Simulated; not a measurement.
# K2MoCl6, r2SCAN: a self-consistent calculation at fixed positions

Program: an electronic-structure code (development build), plane waves with its own PAW datasets. The cell is a known structure type with other elements put in, then strained and with its atoms displaced. It was generated, and needn't be a real material.

## Input

Lengths are in Å, energies in eV and positions fractional. Keys for the starting density, mixing and convergence are left out.

```yaml
crystal:
  lattice:
    - [0.135528, 4.986387, 5.138392]
    - [5.095164, 0.043541, 5.230379]
    - [5.104898, 5.088108, 0.033808]
  atoms:
    - { symbol: K, position: [0.226829, 0.227704, 0.258059] }
    - { symbol: K, position: [0.746622, 0.775102, 0.763457] }
    - { symbol: Mo, position: [0.983456, 0.003324, 0.998174] }
    - { symbol: Cl, position: [0.192495, 0.761863, 0.279588] }
    - { symbol: Cl, position: [0.218959, 0.743888, 0.792495] }
    - { symbol: Cl, position: [0.760072, 0.260158, 0.779491] }
    - { symbol: Cl, position: [0.754104, 0.195641, 0.253889] }
    - { symbol: Cl, position: [0.243264, 0.190098, 0.802762] }
    - { symbol: Cl, position: [0.785334, 0.754188, 0.231944] }
kpoints:
  mp_grid: { grid: [3, 3, 3], shift: [0.0, 0.5, 0.5] }
magnetization:
  spin_polarized: false
scf:
  occupations: { method: fermi_dirac, width: 0.0226 }
  lower_state_search: "off"
hamiltonian:
  pseudopotentials: { kind: paw }
  xc: r2scan
basis:
  ecutwfc: 500
```

## Result

- Free energy: -14567.2593 eV per cell, -1618.5844 eV per atom (its zero depends on the PAW datasets)
- Energy extrapolated to zero smearing: -14567.2437 eV per cell
- Valence electrons: 74
- k-points at the start of the run: 14
- Spin: not polarised

Electrons near each atom are the smooth valence density's integral over a sphere (radii in Å: K 1.40, Mo 1.40, Cl 1.28). The spheres may overlap, only waves up to 11 Å⁻¹ are summed, and the values aren't ionic charges.

| Atom | Electrons |
|---|---|
| K 1 | 7.77 |
| K 2 | 7.78 |
| Mo 3 | 12.83 |
| Cl 4 | 6.24 |
| Cl 5 | 6.27 |
| Cl 6 | 6.31 |
| Cl 7 | 6.32 |
| Cl 8 | 6.28 |
| Cl 9 | 6.29 |

Long-wave Fourier components of the smooth valence density, as its integral over the cell times exp(-iG·r), in electrons:

| h k l | d, Å | Re | Im |
|---|---|---|---|
| 1 1 1 | 5.937 | 13.8 | 0.93 |
| 0 0 1 | 5.886 | 15.8 | -0.49 |
| 0 1 0 | 5.866 | 17.8 | 0.62 |
| 1 0 0 | 5.728 | 17.5 | 1.50 |
| 1 1 0 | 5.166 | 8.49 | 2.93 |
| 0 1 1 | 5.029 | 8.37 | -1.59 |
| 1 0 1 | 5.014 | 8.03 | -1.40 |
| 1 2 1 | 3.649 | 12.0 | -4.78 |
| 0 1 -1 | 3.620 | 12.3 | -0.05 |
| 1 1 2 | 3.604 | 12.0 | 1.75 |
| 2 1 1 | 3.576 | 11.8 | 5.21 |
| 1 0 -1 | 3.560 | 11.8 | 3.22 |
| 1 -1 0 | 3.500 | 11.8 | -0.98 |
| 1 2 0 | 3.122 | 0.33 | -0.15 |

This state isn't known to be the ground state.
